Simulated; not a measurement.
# PbSe, PBE: a self-consistent calculation at fixed positions

Program: an electronic-structure code (development build), plane waves with its own PAW datasets. The cell is a known structure type with other elements put in, at an estimated volume. It was generated, and needn't be a real material.

## Input

Lengths are in Å, energies in eV and positions fractional. Keys for the starting density, mixing and convergence are left out.

```yaml
crystal:
  lattice:
    - [0.0, 3.014482, 3.014482]
    - [3.014482, 0.0, 3.014482]
    - [3.014482, 3.014482, 0.0]
  atoms:
    - { symbol: Pb, position: [0.0, 0.0, 0.0] }
    - { symbol: Se, position: [0.5, 0.5, 0.5] }
kpoints:
  mp_grid: { grid: [5, 5, 5], shift: [0.0, 0.0, 0.0] }
magnetization:
  spin_polarized: false
scf:
  occupations: { method: fermi_dirac }
  lower_state_search: "off"
hamiltonian:
  pseudopotentials: { kind: paw }
  xc: pbe
basis:
  ecutwfc: 420
```

## Result

- Free energy: -17376.5572 eV per cell, -8688.2786 eV per atom (its zero depends on the PAW datasets)
- Energy extrapolated to zero smearing: -17376.5568 eV per cell
- Valence electrons: 30
- k-points at the start of the run: 10
- Spin: not polarised

Electrons near each atom are the smooth valence density's integral over a sphere (radii in Å: Pb 1.40, Se 1.40). The spheres may overlap, only waves up to 11 Å⁻¹ are summed, and the values aren't ionic charges.

| Atom | Electrons |
|---|---|
| Pb 1 | 11.89 |
| Se 2 | 15.02 |

Long-wave Fourier components of the smooth valence density, as its integral over the cell times exp(-iG·r), in electrons:

| h k l | d, Å | Re | Im |
|---|---|---|---|
| 0 0 1 | 3.481 | -3.37 | 0.00 |
| 0 1 0 | 3.481 | -3.37 | 0.00 |
| 1 0 0 | 3.481 | -3.37 | 0.00 |
| 1 1 1 | 3.481 | -3.37 | 0.00 |
| 0 1 1 | 3.014 | 18.4 | 0.00 |
| 1 0 1 | 3.014 | 18.4 | 0.00 |
| 1 1 0 | 3.014 | 18.4 | 0.00 |
| 0 1 -1 | 2.132 | 13.0 | 0.00 |
| 1 0 -1 | 2.132 | 13.0 | 0.00 |
| 1 1 2 | 2.132 | 13.0 | 0.00 |
| 1 2 1 | 2.132 | 13.0 | 0.00 |
| 1 -1 0 | 2.132 | 13.0 | 0.00 |
| 2 1 1 | 2.132 | 13.0 | 0.00 |
| 1 1 -1 | 1.818 | -3.43 | 0.00 |

This state isn't known to be the ground state.
